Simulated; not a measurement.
# Pt4Ge4Ba4, RPBE: a self-consistent calculation at fixed positions

Program: an electronic-structure code (development build), plane waves with its own PAW datasets. The cell is a crystal's, with a point defect. It was generated, and needn't be a real material.

## Input

Lengths are in Å, energies in eV and positions fractional. Keys for the starting density, mixing and convergence are left out.

```yaml
crystal:
  lattice:
    - [6.67339, 0.113154, -0.059564]
    - [0.113154, 6.560321, 0.031187]
    - [-0.059564, 0.031187, 6.613615]
  atoms:
    - { symbol: Pt, position: [0.847593, 0.835136, 0.837974] }
    - { symbol: Ge, position: [0.656354, 0.177672, 0.327209] }
    - { symbol: Ge, position: [0.339558, 0.659968, 0.160347] }
    - { symbol: Ge, position: [0.144049, 0.357304, 0.641981] }
    - { symbol: Ba, position: [0.132301, 0.161127, 0.146924] }
    - { symbol: Ba, position: [0.36011, 0.875251, 0.61872] }
    - { symbol: Ba, position: [0.620158, 0.340391, 0.847707] }
    - { symbol: Ba, position: [0.843555, 0.638381, 0.368302] }
    - { symbol: Pt, position: [0.390301, 0.410522, 0.414817] }
    - { symbol: Pt, position: [0.07519, 0.581092, 0.916462] }
    - { symbol: Pt, position: [0.907689, 0.070918, 0.613386] }
    - { symbol: Ge, position: [0.592175, 0.885127, 0.090267] }
kpoints:
  mp_grid: { grid: [3, 3, 3], shift: [0.5, 0.5, 0.5] }
magnetization:
  spin_polarized: false
scf:
  occupations: { method: fermi_dirac }
  lower_state_search: "off"
hamiltonian:
  pseudopotentials: { kind: paw }
  xc: rpbe
basis:
  ecutwfc: 420
```

## Result

- Free energy: -91191.5446 eV per cell, -7599.2954 eV per atom (its zero depends on the PAW datasets)
- Energy extrapolated to zero smearing: -91191.4375 eV per cell
- Valence electrons: 168
- k-points at the start of the run: 14
- Spin: not polarised

Electrons near each atom are the smooth valence density's integral over a sphere (radii in Å: Pt 1.40, Ge 1.40, Ba 1.40). The spheres may overlap, only waves up to 11 Å⁻¹ are summed, and the values aren't ionic charges.

| Atom | Electrons |
|---|---|
| Pt 1 | 17.62 |
| Ge 2 | 13.15 |
| Ge 3 | 13.32 |
| Ge 4 | 13.40 |
| Ba 5 | 7.43 |
| Ba 6 | 7.40 |
| Ba 7 | 7.42 |
| Ba 8 | 7.48 |
| Pt 9 | 17.32 |
| Pt 10 | 17.35 |
| Pt 11 | 17.44 |
| Ge 12 | 13.27 |

Long-wave Fourier components of the smooth valence density, as its integral over the cell times exp(-iG·r), in electrons:

| h k l | d, Å | Re | Im |
|---|---|---|---|
| 1 0 0 | 6.670 | 6.94 | 1.30 |
| 0 0 1 | 6.613 | -1.80 | 4.78 |
| 0 1 0 | 6.557 | -4.17 | 2.23 |
| 1 1 0 | 4.758 | -2.11 | 38.7 |
| 1 0 -1 | 4.739 | 9.19 | -33.8 |
| 0 1 1 | 4.679 | -3.63 | 39.9 |
| 1 0 1 | 4.654 | -2.53 | 40.7 |
| 0 1 -1 | 4.633 | 2.40 | 28.6 |
| 1 -1 0 | 4.598 | 5.09 | 33.1 |
| 1 1 -1 | 3.873 | -11.7 | 9.40 |
| 1 1 1 | 3.852 | -21.4 | -10.0 |
| 1 -1 -1 | 3.810 | -17.8 | -11.8 |
| 1 -1 1 | 3.741 | -16.5 | 9.15 |
| 2 0 0 | 3.335 | 0.77 | 4.21 |

This state isn't known to be the ground state.
